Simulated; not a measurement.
# W6Rh18, PBE: a self-consistent calculation at fixed positions

Program: an electronic-structure code (development build), plane waves with its own PAW datasets. The cell is a slab in vacuum. It was generated, and needn't be a real material.

## Input

Lengths are in Å, energies in eV and positions fractional. Keys for the starting density, mixing and convergence are left out.

```yaml
crystal:
  lattice:
    - [5.478942, 0.0, 0.0]
    - [-2.77722, 6.457451, 0.0]
    - [0.0, 0.0, 25.71776549]
  atoms:
    - { symbol: W, position: [0.128476, 0.341504, 0.39543872] }
    - { symbol: W, position: [0.916245, 0.905993, 0.51524224] }
    - { symbol: W, position: [0.739614, 0.451333, 0.64237564] }
    - { symbol: W, position: [0.492282, 0.961676, 0.4189059] }
    - { symbol: W, position: [0.215139, 0.479543, 0.5361096] }
    - { symbol: W, position: [0.030035, 0.0232, 0.66948917] }
    - { symbol: Rh, position: [0.663804, 0.36294, 0.39775211] }
    - { symbol: Rh, position: [0.441389, 0.885514, 0.51987935] }
    - { symbol: Rh, position: [0.216817, 0.447799, 0.64310202] }
    - { symbol: Rh, position: [0.081476, 0.674892, 0.35111519] }
    - { symbol: Rh, position: [0.824228, 0.17973, 0.47273431] }
    - { symbol: Rh, position: [0.618632, 0.744342, 0.5943197] }
    - { symbol: Rh, position: [0.265758, 0.078873, 0.33051083] }
    - { symbol: Rh, position: [0.064906, 0.64179, 0.46001959] }
    - { symbol: Rh, position: [0.814981, 0.162433, 0.58352523] }
    - { symbol: Rh, position: [0.002624, 0.986059, 0.42027465] }
    - { symbol: Rh, position: [0.740916, 0.495732, 0.54100285] }
    - { symbol: Rh, position: [0.496643, 0.023977, 0.66264882] }
    - { symbol: Rh, position: [0.822489, 0.125184, 0.33060102] }
    - { symbol: Rh, position: [0.591213, 0.644229, 0.45720909] }
    - { symbol: Rh, position: [0.362022, 0.182654, 0.5867509] }
    - { symbol: Rh, position: [0.599348, 0.671887, 0.35466721] }
    - { symbol: Rh, position: [0.31505, 0.193327, 0.47561572] }
    - { symbol: Rh, position: [0.14036, 0.751896, 0.59852443] }
kpoints:
  mp_grid: { grid: [4, 3, 1], shift: [0.0, 0.0, 0.0] }
magnetization:
  spin_polarized: false
scf:
  occupations: { method: fermi_dirac, width: 0.0416 }
  lower_state_search: "off"
hamiltonian:
  pseudopotentials: { kind: paw }
  xc: pbe
efield:
  axis: 3
  dipole_correction: true
  amplitude: 0.243
basis:
  ecutwfc: 420
```

## Result

- Free energy: -177548.3624 eV per cell, -7397.8484 eV per atom (its zero depends on the PAW datasets)
- Energy extrapolated to zero smearing: -177548.2764 eV per cell
- Valence electrons: 390
- k-points at the start of the run: 7
- Spin: not polarised

Electrons near each atom are the smooth valence density's integral over a sphere (radii in Å: W 1.40, Rh 1.40). The spheres may overlap, only waves up to 11 Å⁻¹ are summed, and the values aren't ionic charges.

| Atom | Electrons |
|---|---|
| W 1 | 12.62 |
| W 2 | 12.84 |
| W 3 | 12.30 |
| W 4 | 12.62 |
| W 5 | 12.48 |
| W 6 | 12.04 |
| Rh 7 | 16.47 |
| Rh 8 | 16.76 |
| Rh 9 | 16.28 |
| Rh 10 | 16.11 |
| Rh 11 | 17.04 |
| Rh 12 | 16.59 |
| Rh 13 | 16.11 |
| Rh 14 | 16.55 |
| Rh 15 | 16.50 |
| Rh 16 | 17.06 |
| Rh 17 | 16.60 |
| Rh 18 | 16.27 |
| Rh 19 | 16.21 |
| Rh 20 | 16.59 |
| Rh 21 | 16.50 |
| Rh 22 | 16.12 |
| Rh 23 | 16.79 |
| Rh 24 | 16.54 |

Long-wave Fourier components of the smooth valence density, as the integral over the cell of the density times exp(-iG·r), in electrons:

| h k l | d, Å | Re | Im |
|---|---|---|---|
| 0 0 1 | 25.718 | -306 | -6.33 |
| 0 0 2 | 12.859 | 119 | 5.11 |
| 0 0 3 | 8.573 | 34.6 | 1.98 |
| 0 1 0 | 6.457 | 22.4 | -6.82 |
| 0 0 4 | 6.429 | -73.0 | -5.34 |
| 0 1 1 | 6.263 | -9.77 | -2.72 |
| 0 1 -1 | 6.263 | -12.7 | 5.42 |
| 0 1 2 | 5.771 | -8.19 | 14.1 |
| 0 1 -2 | 5.771 | -7.45 | 3.07 |
| 0 1 3 | 5.158 | 5.42 | -16.1 |
| 0 1 -3 | 5.158 | 14.2 | -6.99 |
| 0 0 5 | 5.144 | 22.7 | -2.05 |
| 1 -1 0 | 5.054 | -4.57 | -2.97 |
| 1 0 0 | 5.033 | 2.32 | 4.59 |

This state isn't known to be the ground state.
